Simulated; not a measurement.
# Ba2CaTeO6F, a composed functional: a self-consistent calculation at fixed positions

Program: an electronic-structure code (development build), plane waves with its own PAW datasets. The cell is a crystal's, with a point defect. It was generated, and needn't be a real material.

## Input

Lengths are in Å, energies in eV and positions fractional. Keys for the starting density, mixing and convergence are left out.

```yaml
crystal:
  lattice:
    - [0.014087, 4.243462, 4.14254]
    - [4.08807, -0.005131, 4.161758]
    - [4.072239, 4.246849, 0.0107]
  atoms:
    - { symbol: Ba, position: [0.257419, 0.235035, 0.248027] }
    - { symbol: Ba, position: [0.756849, 0.748798, 0.744529] }
    - { symbol: Ca, position: [0.994165, 7.5e-05, 0.008112] }
    - { symbol: Te, position: [0.492947, 0.500345, 0.494219] }
    - { symbol: O, position: [0.734093, 0.268358, 0.268006] }
    - { symbol: O, position: [0.253164, 0.727681, 0.281799] }
    - { symbol: O, position: [0.266277, 0.724113, 0.741] }
    - { symbol: O, position: [0.7208, 0.271277, 0.743146] }
    - { symbol: O, position: [0.265984, 0.276546, 0.722769] }
    - { symbol: O, position: [0.726477, 0.733834, 0.266806] }
    - { symbol: F, position: [0.755905, 0.456021, 0.564528] }
kpoints:
  mp_grid: { grid: [4, 4, 4], shift: [0.0, 0.0, 0.5] }
magnetization:
  spin_polarized: false
scf:
  occupations: { method: methfessel_paxton, width: 0.103 }
  lower_state_search: "off"
hamiltonian:
  pseudopotentials: { kind: paw }
  xc:
    exchange: { pbe: { weight: 1.0, kappa: 1.199, mu: 0.1091 } }
    correlation: pbe
basis:
  ecutwfc: 420
```

## Result

- Free energy: -24483.7313 eV per cell, -2225.7938 eV per atom (its zero depends on the PAW datasets)
- Energy extrapolated to zero smearing: -24483.7305 eV per cell
- Valence electrons: 89
- k-points at the start of the run: 32
- Spin: not polarised

Electrons near each atom are the smooth valence density's integral over a sphere (radii in Å: Ba 1.40, Ca 1.40, Te 1.40, O 0.95, F 0.96). The spheres may overlap, only waves up to 11 Å⁻¹ are summed, and the values aren't ionic charges.

| Atom | Electrons |
|---|---|
| Ba 1 | 7.40 |
| Ba 2 | 7.42 |
| Ca 3 | 8.98 |
| Te 4 | 16.57 |
| O 5 | 5.78 |
| O 6 | 5.73 |
| O 7 | 5.74 |
| O 8 | 6.88 |
| O 9 | 5.76 |
| O 10 | 5.82 |
| F 11 | 7.98 |

Long-wave Fourier components of the smooth valence density, as its integral over the cell times exp(-iG·r), in electrons:

| h k l | d, Å | Re | Im |
|---|---|---|---|
| 0 1 0 | 4.812 | -14.5 | -1.37 |
| 1 1 1 | 4.805 | -7.60 | 4.77 |
| 0 0 1 | 4.787 | -14.1 | 1.47 |
| 1 0 0 | 4.782 | -8.00 | 5.54 |
| 1 0 1 | 4.248 | 16.3 | -3.98 |
| 1 1 0 | 4.147 | 19.7 | -3.76 |
| 0 1 1 | 4.073 | 24.1 | -2.25 |
| 0 1 -1 | 2.970 | 17.1 | 3.56 |
| 2 1 1 | 2.964 | 7.98 | 0.89 |
| 1 -1 0 | 2.941 | 11.3 | -4.79 |
| 1 1 2 | 2.939 | 10.0 | -1.83 |
| 1 2 1 | 2.916 | 13.0 | -3.88 |
| 1 0 -1 | 2.895 | 14.0 | -3.34 |
| 1 -1 1 | 2.549 | 0.09 | 2.99 |

This state isn't known to be the ground state.
